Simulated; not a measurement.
# Se4Gd2Ag2, PBE: a self-consistent calculation at fixed positions

Program: an electronic-structure code (development build), plane waves with its own PAW datasets. The cell matches entry 1509364 of the Crystallography Open Database, at 1.037 times its volume per atom.

## Input

Lengths are in Å, energies in eV and positions fractional. Keys for the starting density, mixing and convergence are left out.

```yaml
crystal:
  lattice:
    - [0.0, 8.107251, 0.0]
    - [8.107251, 0.0, 0.0]
    - [4.053625, 4.053625, -6.300579]
  atoms:
    - { symbol: Se, position: [0.77, 0.77, 0.46] }
    - { symbol: Se, position: [0.52, 0.02, 0.96] }
    - { symbol: Gd, position: [0.0, 0.0, 0.0] }
    - { symbol: Gd, position: [0.75, 0.25, 0.5] }
    - { symbol: Ag, position: [0.54, 0.54, 0.92] }
    - { symbol: Ag, position: [0.29, 0.79, 0.42] }
    - { symbol: Se, position: [0.23, 0.23, 0.54] }
    - { symbol: Se, position: [0.98, 0.48, 0.04] }
kpoints:
  mp_grid: { grid: [3, 3, 3], shift: [0.0, 0.0, 0.0] }
magnetization:
  spin_polarized: false
scf:
  occupations: { method: fermi_dirac }
  lower_state_search: "off"
hamiltonian:
  pseudopotentials: { kind: paw }
  xc: pbe
basis:
  ecutwfc: 420
```

## Result

- Free energy: -55708.5517 eV per cell, -6963.5690 eV per atom (its zero depends on the PAW datasets)
- Energy extrapolated to zero smearing: -55707.6121 eV per cell
- Valence electrons: 138
- k-points at the start of the run: 6
- Spin: not polarised

Electrons near each atom are the smooth valence density's integral over a sphere (radii in Å: Se 1.40, Gd 1.40, Ag 1.40). The spheres may overlap, only waves up to 11 Å⁻¹ are summed, and the values aren't ionic charges.

| Atom | Electrons |
|---|---|
| Se 1 | 14.80 |
| Se 2 | 14.80 |
| Gd 3 | 15.63 |
| Gd 4 | 15.63 |
| Ag 5 | 17.67 |
| Ag 6 | 17.67 |
| Se 7 | 14.77 |
| Se 8 | 14.77 |

Long-wave Fourier components of the smooth valence density, as its integral over the cell times exp(-iG·r), in electrons:

| h k l | d, Å | Re | Im |
|---|---|---|---|
| 0 1 1 | 6.818 | 6.77 | -1.80 |
| 1 0 1 | 6.818 | -1.80 | -6.77 |
| 0 1 0 | 6.818 | 6.77 | 1.80 |
| 1 0 0 | 6.818 | -1.80 | 6.77 |
| 1 1 0 | 4.240 | 2.12 | -14.7 |
| 1 1 2 | 4.240 | 2.12 | 14.7 |
| 1 -1 1 | 4.240 | 2.12 | 14.7 |
| 1 -1 -1 | 4.240 | 2.12 | -14.7 |
| 0 2 1 | 4.054 | 107 | 0.00 |
| 2 0 1 | 4.054 | 107 | 0.00 |
| 0 1 2 | 3.729 | -17.4 | -2.29 |
| 1 0 2 | 3.729 | 2.29 | -17.4 |
| 0 1 -1 | 3.729 | -17.4 | 2.29 |
| 1 0 -1 | 3.729 | 2.29 | 17.4 |

This state isn't known to be the ground state.
